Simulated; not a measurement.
# Gd2Mn2Si2, r2SCAN +U: a self-consistent calculation at fixed positions

Program: an electronic-structure code (development build), plane waves with its own PAW datasets. The cell matches entry 1521339 of the Crystallography Open Database, at 1.005 times its volume per atom.

## Input

Lengths are in Å, energies in eV and positions fractional. Keys for the starting density, mixing and convergence are left out.

```yaml
crystal:
  lattice:
    - [4.02280426, 0.0, 0.0]
    - [0.0, 4.02280426, 0.0]
    - [0.0, 0.0, 7.17213109]
  atoms:
    - { symbol: Gd, position: [0.25, 0.25, 0.661], spin: -6.73 }
    - { symbol: Gd, position: [0.75, 0.75, 0.339], spin: -6.73 }
    - { symbol: Mn, position: [0.75, 0.25, 0.0], spin: -3.0 }
    - { symbol: Mn, position: [0.25, 0.75, 0.0], spin: 3.0 }
    - { symbol: Si, position: [0.25, 0.25, 0.22] }
    - { symbol: Si, position: [0.75, 0.75, 0.78] }
kpoints:
  mp_grid: { grid: [5, 5, 3], shift: [0.5, 0.5, 0.0] }
magnetization:
  spin_polarized: true
scf:
  occupations: { method: fermi_dirac }
  lower_state_search: "off"
hamiltonian:
  pseudopotentials: { kind: paw }
  xc: r2scan
  hubbard:
    projectors: all-electron-ortho-atomic
    sites:
      - { species: Gd, l: f, u_eff: 6.57 }
      - { species: Mn, l: d, u_eff: 5.17 }
basis:
  ecutwfc: 500
```

## Result

- Free energy: -27778.6823 eV per cell, -4629.7804 eV per atom (its zero depends on the PAW datasets)
- Valence electrons: 74
- Spin: collinear
- Total spin moment of the cell: about -15.8 μB

Electrons near each atom are the smooth valence density's integral over a sphere (radii in Å: Gd 1.40, Mn 1.40, Si 1.40). The spheres may overlap, only waves up to 11 Å⁻¹ are summed, and the values aren't ionic charges. The spin moments are the program's own, from other spheres that don't overlap.

| Atom | Electrons | Spin moment, μB |
|---|---|---|
| Gd 1 | 15.77 | -7.34 |
| Gd 2 | 15.77 | -7.34 |
| Mn 3 | 14.31 | -4.33 |
| Mn 4 | 14.34 | 4.27 |
| Si 5 | 3.62 | 0.09 |
| Si 6 | 3.62 | 0.09 |

Long-wave Fourier components of the smooth valence density, as its integral over the cell times exp(-iG·r), in electrons:

| h k l | d, Å | Re | Im |
|---|---|---|---|
| 0 0 1 | 7.172 | 12.0 | 0.00 |
| 0 0 2 | 3.586 | 8.94 | 0.00 |
| 0 1 1 | 3.509 | 16.6 | 0.04 |
| 0 1 -1 | 3.509 | -16.6 | 0.04 |
| 1 0 1 | 3.509 | 16.6 | -0.04 |
| 1 0 -1 | 3.509 | -16.6 | -0.04 |
| 1 1 0 | 2.845 | -1.65 | 0.00 |
| 1 -1 0 | 2.845 | 1.65 | 0.00 |
| 0 1 2 | 2.677 | -17.3 | -0.01 |
| 0 1 -2 | 2.677 | 17.3 | -0.01 |
| 1 0 2 | 2.677 | -17.3 | 0.01 |
| 1 0 -2 | 2.677 | 17.3 | 0.01 |
| 1 1 1 | 2.644 | 28.5 | 0.00 |
| 1 1 -1 | 2.644 | 28.5 | 0.00 |

This state isn't known to be the ground state.
